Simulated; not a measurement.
# Ag4SrAs2, HSE06: a self-consistent calculation at fixed positions

Program: an electronic-structure code (development build), plane waves with its own PAW datasets. The cell is a known structure type with other elements put in, then strained and with its atoms displaced. It was generated, and needn't be a real material.

## Input

Lengths are in Å, energies in eV and positions fractional. Keys for the starting density, mixing and convergence are left out.

```yaml
crystal:
  lattice:
    - [2.314413, 3.938774, 0.023058]
    - [-2.312476, 3.937656, 0.031499]
    - [-0.016911, -2.564784, 8.624937]
  atoms:
    - { symbol: Ag, position: [0.153403, 0.123026, 0.426425] }
    - { symbol: Ag, position: [0.877268, 0.844559, 0.567422] }
    - { symbol: Ag, position: [0.439328, 0.454733, 0.339954] }
    - { symbol: Ag, position: [0.551741, 0.569025, 0.679161] }
    - { symbol: Sr, position: [0.961417, 0.000437, 0.997111] }
    - { symbol: As, position: [0.252025, 0.225903, 0.731241] }
    - { symbol: As, position: [0.757985, 0.74755, 0.270169] }
kpoints:
  mp_grid: { grid: [3, 3, 1], shift: [0, 0, 0] }
magnetization:
  spin_polarized: false
scf:
  occupations: { method: fermi_dirac, width: 0.0313 }
hamiltonian:
  pseudopotentials: { kind: paw }
  xc: hse06
basis:
  ecutwfc: 420
```

## Result

The hybrid ran on the mesh above. Its free energy and density were then corrected to a 5×5×2 mesh, by adding the change that a PBE run showed between the two meshes.

- Free energy: -43638.4815 eV per cell, -6234.0688 eV per atom (its zero depends on the PAW datasets)
- Valence electrons: 116
- k-points at the start of the run: 5
- Spin: not polarised

Electrons near each atom are the smooth valence density's integral over a sphere (radii in Å: Ag 1.40, Sr 1.40, As 1.40). The spheres may overlap, only waves up to 11 Å⁻¹ are summed, and the values aren't ionic charges.

| Atom | Electrons |
|---|---|
| Ag 1 | 18.16 |
| Ag 2 | 18.15 |
| Ag 3 | 18.17 |
| Ag 4 | 18.16 |
| Sr 5 | 7.91 |
| As 6 | 14.07 |
| As 7 | 14.07 |

Long-wave Fourier components of the smooth valence density, as its integral over the cell times exp(-iG·r), in electrons:

| h k l | d, Å | Re | Im |
|---|---|---|---|
| 0 0 1 | 8.643 | -44.6 | 0.59 |
| 0 0 2 | 4.321 | -14.2 | 3.18 |
| 0 1 0 | 3.948 | -1.21 | 4.12 |
| 1 0 0 | 3.946 | -2.51 | -1.20 |
| 1 1 -1 | 3.885 | -4.09 | 0.74 |
| 1 0 -1 | 3.810 | -2.80 | 4.75 |
| 0 1 -1 | 3.801 | -2.27 | -3.08 |
| 1 1 0 | 3.783 | -0.29 | -0.87 |
| 0 1 1 | 3.413 | 5.77 | -1.79 |
| 1 0 1 | 3.404 | 5.81 | 2.39 |
| 1 1 -2 | 3.345 | 6.72 | 3.41 |
| 1 1 1 | 3.157 | 7.23 | 0.70 |
| 1 0 -2 | 3.156 | 9.93 | 2.34 |
| 0 1 -2 | 3.146 | 8.66 | 0.06 |

This state isn't known to be the ground state.
